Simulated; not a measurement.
# Sn4O4, r2SCAN: a self-consistent calculation at fixed positions

Program: an electronic-structure code (development build), plane waves with its own PAW datasets. The cell is a known structure type with other elements put in, at an estimated volume, with no exact symmetry. It was generated, and needn't be a real material.

## Input

Lengths are in Å, energies in eV and positions fractional. Keys for the starting density, mixing and convergence are left out.

```yaml
crystal:
  lattice:
    - [2.42231269, 2.7910788, 0.01516848]
    - [2.45523436, -2.81985653, 0.00626689]
    - [-0.04767236, -0.01730542, -10.86686373]
  atoms:
    - { symbol: Sn, position: [0.019661, 0.016, 0.9803] }
    - { symbol: Sn, position: [0.040263, 0.95791, 0.494129] }
    - { symbol: Sn, position: [0.502146, 0.531558, 0.740535] }
    - { symbol: Sn, position: [0.568288, 0.450853, 0.234158] }
    - { symbol: O, position: [0.434359, 0.965474, 0.643006] }
    - { symbol: O, position: [0.627721, 0.099257, 0.121329] }
    - { symbol: O, position: [0.055623, 0.527549, 0.635303] }
    - { symbol: O, position: [0.911138, 0.445238, 0.123445] }
kpoints:
  mp_grid: { grid: [5, 5, 2], shift: [0.0, 0.5, 0.0] }
magnetization:
  spin_polarized: false
scf:
  occupations: { method: fermi_dirac, width: 0.1314 }
  lower_state_search: "off"
hamiltonian:
  pseudopotentials: { kind: paw }
  xc: r2scan
basis:
  ecutwfc: 500
```

## Result

- Free energy: -26418.7875 eV per cell, -3302.3484 eV per atom (its zero depends on the PAW datasets)
- Energy extrapolated to zero smearing: -26418.7232 eV per cell
- Valence electrons: 80
- k-points at the start of the run: 26
- Spin: not polarised

Electrons near each atom are the smooth valence density's integral over a sphere (radii in Å: Sn 1.40, O 0.95). The spheres may overlap, only waves up to 11 Å⁻¹ are summed, and the values aren't ionic charges.

| Atom | Electrons |
|---|---|
| Sn 1 | 12.07 |
| Sn 2 | 12.04 |
| Sn 3 | 12.42 |
| Sn 4 | 13.14 |
| O 5 | 5.74 |
| O 6 | 5.86 |
| O 7 | 5.72 |
| O 8 | 5.90 |

Long-wave Fourier components of the smooth valence density, as its integral over the cell times exp(-iG·r), in electrons:

| h k l | d, Å | Re | Im |
|---|---|---|---|
| 0 0 1 | 10.867 | 1.30 | 2.10 |
| 0 0 2 | 5.433 | -1.77 | -21.6 |
| 0 1 0 | 3.703 | -0.48 | -2.04 |
| 1 0 0 | 3.660 | 1.24 | 2.90 |
| 0 0 3 | 3.622 | 0.46 | -0.18 |
| 0 1 -1 | 3.510 | 8.35 | -9.06 |
| 0 1 1 | 3.500 | -9.09 | -6.80 |
| 1 0 -1 | 3.477 | -10.4 | 8.66 |
| 1 0 1 | 3.459 | 10.5 | 7.40 |
| 0 1 -2 | 3.066 | 34.0 | -3.98 |
| 0 1 2 | 3.053 | 28.7 | 7.38 |
| 1 0 -2 | 3.048 | 28.4 | -9.73 |
| 1 0 2 | 3.023 | 34.8 | -1.61 |
| 1 -1 0 | 2.805 | 10.7 | -7.93 |

This state isn't known to be the ground state.
